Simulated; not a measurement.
# B2Au2Bi2, PBE: a self-consistent calculation at fixed positions

Program: an electronic-structure code (development build), plane waves with its own PAW datasets. The cell is a known structure type with other elements put in, at an estimated volume. It was generated, and needn't be a real material.

## Input

Lengths are in Å, energies in eV and positions fractional. Keys for the starting density, mixing and convergence are left out.

```yaml
crystal:
  lattice:
    - [2.099893, 3.63712, 0.0]
    - [-2.099893, 3.63712, 0.0]
    - [0.0, 0.0, 7.599906]
  atoms:
    - { symbol: B, position: [0.3333, 0.3334, 0.25] }
    - { symbol: B, position: [0.6666, 0.6667, 0.75] }
    - { symbol: Au, position: [0.0, 0.0, 0.0] }
    - { symbol: Au, position: [0.0, 0.0, 0.5] }
    - { symbol: Bi, position: [0.3333, 0.3334, 0.75] }
    - { symbol: Bi, position: [0.6666, 0.6667, 0.25] }
kpoints:
  mp_grid: { grid: [5, 5, 3], shift: [0.0, 0.0, 0.5] }
magnetization:
  spin_polarized: false
scf:
  occupations: { method: fermi_dirac }
  lower_state_search: "off"
hamiltonian:
  pseudopotentials: { kind: paw }
  xc: pbe
basis:
  ecutwfc: 420
```

## Result

- Free energy: -51396.9151 eV per cell, -8566.1525 eV per atom (its zero depends on the PAW datasets)
- Energy extrapolated to zero smearing: -51396.8904 eV per cell
- Valence electrons: 74
- k-points at the start of the run: 18
- Spin: not polarised

Electrons near each atom are the smooth valence density's integral over a sphere (radii in Å: B 1.15, Au 1.40, Bi 1.40). The spheres may overlap, only waves up to 11 Å⁻¹ are summed, and the values aren't ionic charges.

| Atom | Electrons |
|---|---|
| B 1 | 2.40 |
| B 2 | 2.40 |
| Au 3 | 17.77 |
| Au 4 | 17.77 |
| Bi 5 | 12.90 |
| Bi 6 | 12.90 |

Long-wave Fourier components of the smooth valence density, as its integral over the cell times exp(-iG·r), in electrons:

| h k l | d, Å | Re | Im |
|---|---|---|---|
| 0 0 2 | 3.800 | 4.77 | 0.00 |
| 0 1 0 | 3.637 | 16.0 | 0.00 |
| 1 0 0 | 3.637 | 16.0 | 0.00 |
| 1 1 0 | 3.637 | 16.0 | 0.00 |
| 0 1 1 | 3.281 | 12.3 | 0.00 |
| 0 1 -1 | 3.281 | -12.3 | 0.00 |
| 1 0 1 | 3.281 | 12.3 | 0.00 |
| 1 0 -1 | 3.281 | -12.3 | 0.00 |
| 1 1 1 | 3.281 | -12.3 | 0.00 |
| 1 1 -1 | 3.281 | 12.3 | 0.00 |
| 0 1 2 | 2.627 | 28.3 | 0.00 |
| 0 1 -2 | 2.627 | 28.3 | 0.00 |
| 1 0 2 | 2.627 | 28.3 | 0.00 |
| 1 0 -2 | 2.627 | 28.3 | 0.00 |

This state isn't known to be the ground state.
